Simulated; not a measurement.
# ZrF6Cs2, PBE: a self-consistent calculation at fixed positions

Program: an electronic-structure code (development build), plane waves with its own PAW datasets. The cell is disordered. It was generated, and needn't be a real material.

## Input

Lengths are in Å, energies in eV and positions fractional. Keys for the starting density, mixing and convergence are left out.

```yaml
crystal:
  lattice:
    - [5.742013, -1.010395, -0.739704]
    - [0.460299, 5.714321, -0.324097]
    - [-0.148435, -0.125598, 6.0923]
  atoms:
    - { symbol: Zr, position: [0.423326, 0.77015, 0.610804] }
    - { symbol: F, position: [0.605836, 0.405078, 0.768349] }
    - { symbol: F, position: [0.313396, 0.908431, 0.092675] }
    - { symbol: F, position: [0.997185, 0.749822, 0.632595] }
    - { symbol: F, position: [0.185012, 0.092027, 0.357813] }
    - { symbol: F, position: [0.266559, 0.620741, 0.199151] }
    - { symbol: F, position: [0.447195, 0.171214, 0.260775] }
    - { symbol: Cs, position: [0.786505, 0.751767, 0.160674] }
    - { symbol: Cs, position: [0.095999, 0.249689, 0.809169] }
kpoints:
  mp_grid: { grid: [3, 3, 3], shift: [0.0, 0.5, 0.5] }
magnetization:
  spin_polarized: false
scf:
  occupations: { method: fermi_dirac }
  lower_state_search: "off"
hamiltonian:
  pseudopotentials: { kind: paw }
  xc: pbe
basis:
  ecutwfc: 420
```

## Result

- Free energy: -20371.0074 eV per cell, -2263.4453 eV per atom (its zero depends on the PAW datasets)
- Energy extrapolated to zero smearing: -20370.8001 eV per cell
- Valence electrons: 72
- k-points at the start of the run: 14
- Spin: not polarised

Electrons near each atom are the smooth valence density's integral over a sphere (radii in Å: Zr 1.40, F 0.96, Cs 1.40). The spheres may overlap, only waves up to 11 Å⁻¹ are summed, and the values aren't ionic charges.

| Atom | Electrons |
|---|---|
| Zr 1 | 9.47 |
| F 2 | 6.60 |
| F 3 | 6.58 |
| F 4 | 6.62 |
| F 5 | 6.60 |
| F 6 | 6.59 |
| F 7 | 6.55 |
| Cs 8 | 6.69 |
| Cs 9 | 6.70 |

Long-wave Fourier components of the smooth valence density, as its integral over the cell times exp(-iG·r), in electrons:

| h k l | d, Å | Re | Im |
|---|---|---|---|
| 0 0 1 | 6.004 | -2.02 | -3.74 |
| 1 0 0 | 5.786 | -6.81 | -18.5 |
| 0 1 0 | 5.696 | 5.02 | 10.6 |
| 1 0 -1 | 4.529 | 9.53 | -2.35 |
| 0 1 -1 | 4.338 | -2.61 | 7.25 |
| 1 -1 0 | 4.275 | 0.61 | -11.1 |
| 0 1 1 | 3.953 | -1.56 | -12.8 |
| 1 0 1 | 3.879 | -12.0 | 5.46 |
| 1 1 0 | 3.873 | 2.03 | -7.57 |
| 1 -1 -1 | 3.558 | 0.74 | -0.41 |
| 1 1 -1 | 3.533 | -4.81 | -8.89 |
| 1 -1 1 | 3.412 | -4.87 | 2.40 |
| 1 1 1 | 3.033 | 2.67 | 7.53 |
| 0 0 2 | 3.002 | -17.1 | -12.8 |

This state isn't known to be the ground state.
